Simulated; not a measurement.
# O12Cu5Lu2Ba4, r2SCAN +U: a self-consistent calculation at fixed positions

Program: an electronic-structure code (development build), plane waves with its own PAW datasets. The cell is a crystal's, with a point defect. It was generated, and needn't be a real material.

## Input

Lengths are in Å, energies in eV and positions fractional. Keys for the starting density, mixing and convergence are left out.

```yaml
crystal:
  lattice:
    - [7.670822, 0.019722, 1.0e-06]
    - [0.009861, 3.813958, -0.01199]
    - [3.835413, -0.027113, 11.837378]
  atoms:
    - { symbol: O, position: [0.432576, 0.016627, 0.157331], spin: 0.0 }
    - { symbol: O, position: [0.912562, 0.029593, 0.157416], spin: 0.0 }
    - { symbol: O, position: [0.074157, 0.980566, 0.850954], spin: 0.0 }
    - { symbol: O, position: [0.573216, 0.015722, 0.852805], spin: 0.0 }
    - { symbol: Cu, position: [0.308615, 0.019467, 0.372151], spin: 1.0 }
    - { symbol: Cu, position: [0.824352, 0.9953, 0.36083], spin: -1.0 }
    - { symbol: Cu, position: [0.684419, 0.008894, 0.641135], spin: 1.0 }
    - { symbol: Lu, position: [0.003588, 0.515737, 0.49659], spin: 0.0 }
    - { symbol: Lu, position: [0.512788, 0.486605, 0.492802], spin: 0.0 }
    - { symbol: Ba, position: [0.160378, 0.510653, 0.194508], spin: 0.0 }
    - { symbol: Ba, position: [0.66056, 0.513069, 0.178814], spin: 0.0 }
    - { symbol: Ba, position: [0.342541, 0.483842, 0.798027], spin: 0.0 }
    - { symbol: Ba, position: [0.843844, 0.511748, 0.806791], spin: 0.0 }
    - { symbol: Cu, position: [0.986953, 0.994008, 0.007841], spin: -1.0 }
    - { symbol: Cu, position: [0.492172, 0.987224, 0.005546], spin: -1.0 }
    - { symbol: O, position: [0.30035, 0.526047, 0.384151], spin: 0.0 }
    - { symbol: O, position: [0.807008, 0.518412, 0.39331], spin: 0.0 }
    - { symbol: O, position: [0.056033, 0.981538, 0.374679], spin: 0.0 }
    - { symbol: O, position: [0.559569, 0.98498, 0.385548], spin: 0.0 }
    - { symbol: O, position: [0.200769, 0.478238, 0.614373], spin: 0.0 }
    - { symbol: O, position: [0.690188, 0.50569, 0.612526], spin: 0.0 }
    - { symbol: O, position: [0.448083, 0.01484, 0.621825], spin: 0.0 }
    - { symbol: O, position: [0.944488, 0.000998, 0.605968], spin: 0.0 }
kpoints:
  mp_grid: { grid: [3, 5, 2], shift: [0.0, 0.5, 0.0] }
magnetization:
  spin_polarized: true
scf:
  occupations: { method: gaussian, width: 0.0396 }
hamiltonian:
  pseudopotentials: { kind: paw }
  xc: r2scan
  hubbard:
    projectors: all-electron-ortho-atomic
    sites: [{ species: Cu, l: d, u_eff: 6.13 }]
total_charge: -1
basis:
  ecutwfc: 500
```

## Result

- Free energy: -93324.6340 eV per cell, -4057.5928 eV per atom (its zero depends on the PAW datasets)
- Energy extrapolated to zero smearing: -93324.6337 eV per cell
- Valence electrons: 258
- k-points at the start of the run: 16
- Spin: collinear

Electrons near each atom are the smooth valence density's integral over a sphere (radii in Å: O 0.95, Cu 1.40, Lu 1.40, Ba 1.40). The spheres may overlap, only waves up to 11 Å⁻¹ are summed, and the values aren't ionic charges. The spin moments are the program's own, from other spheres that don't overlap.

| Atom | Electrons | Spin moment, μB |
|---|---|---|
| O 1 | 5.70 | 0.00 |
| O 2 | 5.71 | 0.00 |
| O 3 | 5.64 | 0.00 |
| O 4 | 5.66 | 0.00 |
| Cu 5 | 19.17 | 0.67 |
| Cu 6 | 19.37 | -0.65 |
| Cu 7 | 19.35 | 0.60 |
| Lu 8 | 23.06 | 0.00 |
| Lu 9 | 23.03 | 0.00 |
| Ba 10 | 7.38 | 0.00 |
| Ba 11 | 7.40 | 0.00 |
| Ba 12 | 7.42 | 0.00 |
| Ba 13 | 7.40 | 0.00 |
| Cu 14 | 19.24 | 0.00 |
| Cu 15 | 19.27 | 0.00 |
| O 16 | 5.79 | 0.10 |
| O 17 | 5.81 | -0.12 |
| O 18 | 5.80 | 0.00 |
| O 19 | 5.76 | 0.01 |
| O 20 | 5.46 | -0.74 |
| O 21 | 5.75 | 0.11 |
| O 22 | 5.66 | -0.01 |
| O 23 | 5.69 | 0.01 |

Long-wave Fourier components of the smooth valence density, as its integral over the cell times exp(-iG·r), in electrons:

| h k l | d, Å | Re | Im |
|---|---|---|---|
| 0 0 1 | 11.837 | -56.9 | -16.4 |
| 1 0 1 | 7.297 | -8.69 | -16.7 |
| 1 0 0 | 7.297 | -5.95 | 18.2 |
| 0 0 2 | 5.919 | 48.3 | 16.4 |
| 1 0 2 | 5.500 | 17.8 | 7.56 |
| 1 0 -1 | 5.500 | 14.6 | -1.25 |
| 1 0 3 | 4.029 | -13.0 | 10.6 |
| 1 0 -2 | 4.029 | -15.5 | -9.10 |
| 0 0 3 | 3.946 | 17.6 | -18.7 |
| 2 0 1 | 3.835 | 41.3 | 4.45 |
| 0 1 0 | 3.814 | 41.6 | 0.55 |
| 2 0 2 | 3.649 | 45.1 | -10.8 |
| 2 0 0 | 3.649 | 41.7 | 11.7 |
| 0 1 -1 | 3.637 | 42.5 | 13.4 |

This state isn't known to be the ground state.
